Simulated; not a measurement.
# Hg13Ir, RPBE: a self-consistent calculation at fixed positions

Program: an electronic-structure code (development build), plane waves with its own PAW datasets. The cell is a known structure type with other elements put in, then strained and with its atoms displaced. It was generated, and needn't be a real material.

## Input

Lengths are in Å, energies in eV and positions fractional. Keys for the starting density, mixing and convergence are left out.

```yaml
crystal:
  lattice:
    - [4.570713, 4.295817, 4.889233]
    - [4.584678, -4.385033, 4.960502]
    - [3.607659, 0.032278, -4.808894]
  atoms:
    - { symbol: Hg, position: [0.392348, 0.769226, 0.306366] }
    - { symbol: Hg, position: [0.229917, 0.617308, 0.669592] }
    - { symbol: Hg, position: [0.622922, 0.224265, 0.699399] }
    - { symbol: Hg, position: [0.803545, 0.344989, 0.326977] }
    - { symbol: Ir, position: [0.994132, 0.012243, 0.426833] }
    - { symbol: Hg, position: [0.349693, 0.998395, 0.821473] }
    - { symbol: Hg, position: [0.008198, 0.662602, 0.183121] }
    - { symbol: Hg, position: [0.680011, 0.020618, 0.211222] }
    - { symbol: Hg, position: [0.99489, 0.345213, 0.799055] }
    - { symbol: Hg, position: [0.210083, 0.230117, 0.33861] }
    - { symbol: Hg, position: [0.78179, 0.764458, 0.633799] }
    - { symbol: Hg, position: [0.593074, 0.603591, 0.941461] }
    - { symbol: Hg, position: [0.361445, 0.402413, 0.094434] }
    - { symbol: Hg, position: [0.974554, 0.019995, 0.977503] }
kpoints:
  mp_grid: { grid: [3, 3, 3], shift: [0.0, 0.0, 0.5] }
magnetization:
  spin_polarized: false
scf:
  occupations: { method: fermi_dirac }
  lower_state_search: "off"
hamiltonian:
  pseudopotentials: { kind: paw }
  xc: rpbe
basis:
  ecutwfc: 420
```

## Result

- Free energy: -191709.4513 eV per cell, -13693.5322 eV per atom (its zero depends on the PAW datasets)
- Energy extrapolated to zero smearing: -191709.3367 eV per cell
- Valence electrons: 277
- k-points at the start of the run: 14
- Spin: not polarised

Electrons near each atom are the smooth valence density's integral over a sphere (radii in Å: Hg 1.40, Ir 1.40). The spheres may overlap, only waves up to 11 Å⁻¹ are summed, and the values aren't ionic charges.

| Atom | Electrons |
|---|---|
| Hg 1 | 18.52 |
| Hg 2 | 18.50 |
| Hg 3 | 18.51 |
| Hg 4 | 18.61 |
| Ir 5 | 15.80 |
| Hg 6 | 18.49 |
| Hg 7 | 18.55 |
| Hg 8 | 18.61 |
| Hg 9 | 18.53 |
| Hg 10 | 18.53 |
| Hg 11 | 18.49 |
| Hg 12 | 18.56 |
| Hg 13 | 18.58 |
| Hg 14 | 18.59 |

Long-wave Fourier components of the smooth valence density, as its integral over the cell times exp(-iG·r), in electrons:

| h k l | d, Å | Re | Im |
|---|---|---|---|
| 0 1 0 | 7.298 | 5.86 | -7.24 |
| 1 0 0 | 7.218 | 13.6 | 1.58 |
| 1 1 0 | 6.617 | 13.3 | 2.29 |
| 0 0 1 | 5.916 | 10.1 | -9.81 |
| 1 1 -1 | 4.859 | -7.60 | 5.99 |
| 0 1 -1 | 4.852 | -5.61 | 5.01 |
| 1 0 -1 | 4.791 | -8.34 | 3.34 |
| 1 0 1 | 4.387 | -14.5 | -10.7 |
| 0 1 1 | 4.377 | -10.2 | -5.59 |
| 1 -1 0 | 4.340 | 3.21 | 19.4 |
| 1 1 1 | 4.067 | 11.8 | -5.41 |
| 1 2 0 | 3.952 | -0.52 | -3.24 |
| 2 1 0 | 3.914 | -5.67 | 9.89 |
| 0 2 0 | 3.649 | -8.86 | -11.6 |

This state isn't known to be the ground state.
